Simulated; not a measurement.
# I4N4Ca8, a composed functional: a self-consistent calculation at fixed positions

Program: an electronic-structure code (development build), plane waves with its own PAW datasets. The cell is a slab in vacuum. It was generated, and needn't be a real material.

## Input

Lengths are in Å, energies in eV and positions fractional. Keys for the starting density, mixing and convergence are left out.

```yaml
crystal:
  lattice:
    - [21.078933, 0.0, 0.0]
    - [-0.060167, -3.665518, 0.0]
    - [0.0, 0.0, 16.011072]
  atoms:
    - { symbol: I, position: [0.747969, 0.409599, 0.036445] }
    - { symbol: I, position: [0.758479, 0.93941, 0.243022] }
    - { symbol: I, position: [0.253372, 0.884407, 0.101157] }
    - { symbol: I, position: [0.245854, 0.442936, 0.300685] }
    - { symbol: "N", position: [0.994556, 0.415067, 0.172367] }
    - { symbol: "N", position: [0.997905, 0.998204, 0.37041] }
    - { symbol: "N", position: [0.493168, 0.432536, 0.167207] }
    - { symbol: "N", position: [0.498077, 0.951365, 0.38292] }
    - { symbol: Ca, position: [0.08286, 0.414472, 0.028877] }
    - { symbol: Ca, position: [0.082997, 0.993207, 0.229509] }
    - { symbol: Ca, position: [0.588137, 0.942833, 0.101703] }
    - { symbol: Ca, position: [0.597858, 0.479887, 0.309878] }
    - { symbol: Ca, position: [0.408575, 0.388932, 0.014536] }
    - { symbol: Ca, position: [0.419408, 0.005328, 0.245437] }
    - { symbol: Ca, position: [0.915792, 0.89037, 0.102136] }
    - { symbol: Ca, position: [0.920046, 0.452157, 0.294529] }
kpoints:
  mp_grid: { grid: [1, 5, 1], shift: [0.5, 0.5, 0.0] }
magnetization:
  spin_polarized: false
scf:
  occupations: { method: fermi_dirac }
  lower_state_search: "off"
hamiltonian:
  pseudopotentials: { kind: paw }
  xc: { exchange: { rpw86: 0.24, pbe: 0.76 }, correlation: lda }
basis:
  ecutwfc: 420
```

## Result

- Free energy: -46652.5135 eV per cell, -2915.7821 eV per atom (its zero depends on the PAW datasets)
- Energy extrapolated to zero smearing: -46652.2359 eV per cell
- Valence electrons: 168
- k-points at the start of the run: 3
- Spin: not polarised

Electrons near each atom are the smooth valence density's integral over a sphere (radii in Å: I 1.40, N 1.02, Ca 1.40). The spheres may overlap, only waves up to 11 Å⁻¹ are summed, and the values aren't ionic charges.

| Atom | Electrons |
|---|---|
| I 1 | 15.07 |
| I 2 | 15.09 |
| I 3 | 15.08 |
| I 4 | 15.05 |
| N 5 | 4.55 |
| N 6 | 4.30 |
| N 7 | 4.46 |
| N 8 | 4.26 |
| Ca 9 | 8.32 |
| Ca 10 | 8.31 |
| Ca 11 | 8.29 |
| Ca 12 | 8.27 |
| Ca 13 | 8.29 |
| Ca 14 | 8.32 |
| Ca 15 | 8.33 |
| Ca 16 | 8.38 |

Long-wave Fourier components of the smooth valence density, as the integral over the cell of the density times exp(-iG·r), in electrons:

| h k l | d, Å | Re | Im |
|---|---|---|---|
| 1 0 0 | 21.076 | 1.69 | 0.55 |
| 0 0 1 | 16.011 | 52.4 | -114 |
| 1 0 1 | 12.749 | 0.48 | -0.01 |
| 1 0 -1 | 12.749 | 1.78 | 5.77 |
| 2 0 0 | 10.538 | -10.2 | 1.38 |
| 2 0 1 | 8.803 | -12.8 | 6.62 |
| 2 0 -1 | 8.803 | -14.1 | -4.16 |
| 0 0 2 | 8.005 | -23.6 | -26.5 |
| 1 0 2 | 7.484 | -1.85 | -1.78 |
| 1 0 -2 | 7.484 | -5.23 | 4.07 |
| 3 0 0 | 7.025 | 2.35 | -0.42 |
| 3 0 1 | 6.433 | 14.1 | -17.9 |
| 3 0 -1 | 6.433 | -8.72 | -17.5 |
| 2 0 2 | 6.375 | -0.45 | 6.67 |

This state isn't known to be the ground state.
